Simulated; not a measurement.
# Ti2Br6Cs2, PBE +U: a self-consistent calculation at fixed positions

Program: an electronic-structure code (development build), plane waves with its own PAW datasets. The cell is a known structure type with other elements put in, at an estimated volume. It was generated, and needn't be a real material.

## Input

Lengths are in Å, energies in eV and positions fractional. Keys for the starting density, mixing and convergence are left out.

```yaml
crystal:
  lattice:
    - [0.0, 5.50834585, 5.50834585]
    - [5.50834585, 0.0, 5.50834585]
    - [5.50834585, 5.50834585, 0.0]
  symmetry: { detect: false, time_reversal: true }
  atoms:
    - { symbol: Ti, position: [0.0, 0.0, 0.0], spin: 2.0 }
    - { symbol: Ti, position: [0.5, 0.5, 0.5], spin: -2.0 }
    - { symbol: Br, position: [0.75, 0.25, 0.25] }
    - { symbol: Br, position: [0.25, 0.75, 0.75] }
    - { symbol: Br, position: [0.25, 0.75, 0.25] }
    - { symbol: Br, position: [0.75, 0.25, 0.75] }
    - { symbol: Br, position: [0.25, 0.25, 0.75] }
    - { symbol: Br, position: [0.75, 0.75, 0.25] }
    - { symbol: Cs, position: [0.25, 0.25, 0.25] }
    - { symbol: Cs, position: [0.75, 0.75, 0.75] }
kpoints:
  mp_grid: { grid: [3, 3, 3], shift: [0.0, 0.0, 0.0] }
magnetization:
  spin_polarized: true
scf:
  occupations: { method: fermi_dirac }
hamiltonian:
  pseudopotentials: { kind: paw }
  xc: pbe
  hubbard:
    projectors: all-electron-ortho-atomic
    sites: [{ species: Ti, l: d, u_eff: 4.3 }]
basis:
  ecutwfc: 420
```

## Result

- Free energy: -33050.3273 eV per cell, -3305.0327 eV per atom (its zero depends on the PAW datasets)
- Energy extrapolated to zero smearing: -33050.3273 eV per cell
- Valence electrons: 84
- k-points at the start of the run: 14
- Spin: collinear
- Total spin moment of the cell: about 0.0 μB

Electrons near each atom are the smooth valence density's integral over a sphere (radii in Å: Ti 1.40, Br 1.40, Cs 1.40). The spheres may overlap, only waves up to 11 Å⁻¹ are summed, and the values aren't ionic charges. The spin moments are the program's own, from other spheres that don't overlap.

| Atom | Electrons | Spin moment, μB |
|---|---|---|
| Ti 1 | 10.51 | 1.68 |
| Ti 2 | 10.51 | -1.68 |
| Br 3 | 6.14 | 0.00 |
| Br 4 | 6.14 | 0.00 |
| Br 5 | 6.14 | 0.00 |
| Br 6 | 6.14 | 0.00 |
| Br 7 | 6.14 | 0.00 |
| Br 8 | 6.14 | 0.00 |
| Cs 9 | 6.68 | 0.00 |
| Cs 10 | 6.68 | 0.00 |

Long-wave Fourier components of the smooth valence density, as the integral over the cell of the density times exp(-iG·r), in electrons:

| h k l | d, Å | Re | Im |
|---|---|---|---|
| 0 1 1 | 5.508 | 18.3 | 0.00 |
| 1 0 1 | 5.508 | 18.3 | 0.00 |
| 1 1 0 | 5.508 | 18.3 | 0.00 |
| 1 2 1 | 3.895 | 17.5 | 0.00 |
| 2 1 1 | 3.895 | 17.6 | 0.00 |
| 0 1 -1 | 3.895 | 17.6 | 0.00 |
| 1 0 -1 | 3.895 | 17.7 | 0.00 |
| 1 1 2 | 3.895 | 17.6 | 0.00 |
| 1 -1 0 | 3.895 | 17.6 | 0.00 |
| 0 1 2 | 3.322 | -0.04 | 0.00 |
| 0 2 1 | 3.322 | 0.04 | 0.00 |
| 1 0 2 | 3.322 | -0.08 | 0.00 |
| 1 2 2 | 3.322 | -0.04 | 0.00 |
| 1 -1 -1 | 3.322 | 0.04 | 0.00 |

This state isn't known to be the ground state.
